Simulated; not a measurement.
# Fe9Cd3, PBE with spin-orbit coupling: a self-consistent calculation at fixed positions

Program: an electronic-structure code (development build), plane waves with its own PAW datasets. The cell is a known structure type with other elements put in, at an estimated volume. It was generated, and needn't be a real material.

## Input

Lengths are in Å, energies in eV and positions fractional. Keys for the starting density, mixing and convergence are left out.

```yaml
crystal:
  lattice:
    - [4.994426, 0.0, 0.0]
    - [-2.497213, 4.3253, 0.0]
    - [-2.497213, 1.441767, 7.955896]
  atoms:
    - { symbol: Fe, position: [0.6659, 0.3341, 0.9977] }
    - { symbol: Fe, position: [0.3341, 0.6659, 0.0023] }
    - { symbol: Fe, position: [0.5837, 0.4163, 0.2442] }
    - { symbol: Fe, position: [0.5837, 0.9232, 0.2442] }
    - { symbol: Fe, position: [0.0768, 0.4163, 0.2442] }
    - { symbol: Fe, position: [0.4163, 0.5837, 0.7558] }
    - { symbol: Fe, position: [0.9232, 0.5837, 0.7558] }
    - { symbol: Fe, position: [0.4163, 0.0768, 0.7558] }
    - { symbol: Cd, position: [0.1414, 0.8586, 0.4242] }
    - { symbol: Cd, position: [0.8586, 0.1414, 0.5758] }
    - { symbol: Fe, position: [0.5, 0.5, 0.5] }
    - { symbol: Cd, position: [0.0, 0.0, 0.0] }
kpoints:
  mp_grid: { grid: [4, 4, 3], shift: [0.5, 0.5, 0.5] }
magnetization:
  noncollinear: true
  spin_orbit: true
scf:
  occupations: { method: fermi_dirac }
hamiltonian:
  pseudopotentials: { kind: paw_fr }
  xc: pbe
basis:
  ecutwfc: 420
```

## Result

- Free energy: -65090.9143 eV per cell, -5424.2429 eV per atom (its zero depends on the PAW datasets)
- Energy extrapolated to zero smearing: -65090.3685 eV per cell
- Valence electrons: 204
- k-points at the start of the run: 16
- Spin: spinor wavefunctions, with every site's spin moment under 0.01 μB

Electrons near each atom are the smooth valence density's integral over a sphere (radii in Å: Fe 1.40, Cd 1.40). The spheres may overlap, only waves up to 11 Å⁻¹ are summed, and the values aren't ionic charges.

| Atom | Electrons |
|---|---|
| Fe 1 | 15.90 |
| Fe 2 | 15.90 |
| Fe 3 | 15.85 |
| Fe 4 | 15.85 |
| Fe 5 | 15.85 |
| Fe 6 | 15.85 |
| Fe 7 | 15.85 |
| Fe 8 | 15.85 |
| Cd 9 | 18.79 |
| Cd 10 | 18.79 |
| Fe 11 | 15.72 |
| Cd 12 | 18.72 |

Long-wave Fourier components of the smooth valence density, as its integral over the cell times exp(-iG·r), in electrons:

| h k l | d, Å | Re | Im |
|---|---|---|---|
| 0 0 1 | 7.956 | 3.90 | 0.00 |
| 0 1 0 | 4.256 | -12.9 | 0.00 |
| 1 0 0 | 4.256 | -12.9 | 0.00 |
| 1 -1 -1 | 4.256 | -12.9 | 0.00 |
| 0 1 1 | 4.066 | -5.43 | 0.00 |
| 1 0 -1 | 4.066 | -5.43 | 0.00 |
| 1 -1 0 | 4.066 | -5.43 | 0.00 |
| 0 0 2 | 3.978 | -5.10 | 0.00 |
| 0 1 -1 | 3.502 | -0.13 | 0.00 |
| 1 0 1 | 3.502 | -0.13 | 0.00 |
| 1 -1 -2 | 3.502 | -0.13 | 0.00 |
| 0 1 2 | 3.205 | 2.34 | 0.00 |
| 1 0 -2 | 3.205 | 2.34 | 0.00 |
| 1 -1 1 | 3.205 | 2.33 | 0.00 |

A later search on this cell and these settings reached a state 302 meV per atom lower, so the state above isn't the ground state.
